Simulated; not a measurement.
# La2Ge4Si2Li, PBE: a self-consistent calculation at fixed positions

Program: an electronic-structure code (development build), plane waves with its own PAW datasets. The cell is strained, with displaced atoms. It was generated, and needn't be a real material.

## Input

Lengths are in Å, energies in eV and positions fractional. Keys for the starting density, mixing and convergence are left out.

```yaml
crystal:
  lattice:
    - [4.026603, -0.042542, -0.015288]
    - [2.121383, -10.426002, 0.083589]
    - [0.016114, 0.037852, -4.332376]
  atoms:
    - { symbol: La, position: [0.165093, 0.671854, 0.007117] }
    - { symbol: La, position: [0.815354, 0.312683, 0.994472] }
    - { symbol: Ge, position: [0.090919, 0.882805, 0.493261] }
    - { symbol: Ge, position: [0.994775, 0.097894, 0.450982] }
    - { symbol: Ge, position: [0.41284, 0.101384, 0.004519] }
    - { symbol: Ge, position: [0.562609, 0.873515, 0.989404] }
    - { symbol: Si, position: [0.292488, 0.441503, 0.485887] }
    - { symbol: Si, position: [0.785187, 0.564394, 0.417111] }
    - { symbol: Li, position: [0.014746, 0.984374, 0.960586] }
kpoints:
  mp_grid: { grid: [5, 2, 4], shift: [0.0, 0.0, 0.0] }
magnetization:
  spin_polarized: false
scf:
  occupations: { method: fermi_dirac }
  lower_state_search: "off"
hamiltonian:
  pseudopotentials: { kind: paw }
  xc: pbe
basis:
  ecutwfc: 420
```

## Result

- Free energy: -31158.1051 eV per cell, -3462.0117 eV per atom (its zero depends on the PAW datasets)
- Energy extrapolated to zero smearing: -31158.0473 eV per cell
- Valence electrons: 89
- k-points at the start of the run: 22
- Spin: not polarised

Electrons near each atom are the smooth valence density's integral over a sphere (radii in Å: La 1.40, Ge 1.40, Si 1.40, Li 1.40). The spheres may overlap, only waves up to 11 Å⁻¹ are summed, and the values aren't ionic charges.

| Atom | Electrons |
|---|---|
| La 1 | 8.36 |
| La 2 | 8.27 |
| Ge 3 | 13.09 |
| Ge 4 | 13.14 |
| Ge 5 | 13.16 |
| Ge 6 | 13.11 |
| Si 7 | 3.41 |
| Si 8 | 3.44 |
| Li 9 | 3.94 |

Long-wave Fourier components of the smooth valence density, as its integral over the cell times exp(-iG·r), in electrons:

| h k l | d, Å | Re | Im |
|---|---|---|---|
| 0 1 0 | 10.402 | 28.9 | 2.88 |
| 0 2 0 | 5.201 | 5.15 | 0.53 |
| 0 0 1 | 4.332 | 11.7 | -4.37 |
| 0 1 -1 | 4.024 | 1.96 | 1.12 |
| 0 1 1 | 3.974 | -1.31 | -1.13 |
| 1 1 0 | 3.968 | 6.96 | -6.37 |
| 1 0 0 | 3.937 | 8.17 | -7.01 |
| 1 2 0 | 3.514 | -6.87 | -6.34 |
| 0 3 0 | 3.467 | -9.95 | -2.29 |
| 1 -1 0 | 3.450 | -3.40 | -4.60 |
| 0 2 -1 | 3.358 | -3.12 | 0.44 |
| 0 2 1 | 3.300 | -11.5 | -2.07 |
| 1 1 1 | 2.932 | -29.5 | -1.61 |
| 1 0 1 | 2.929 | -29.0 | 0.41 |

This state isn't known to be the ground state.
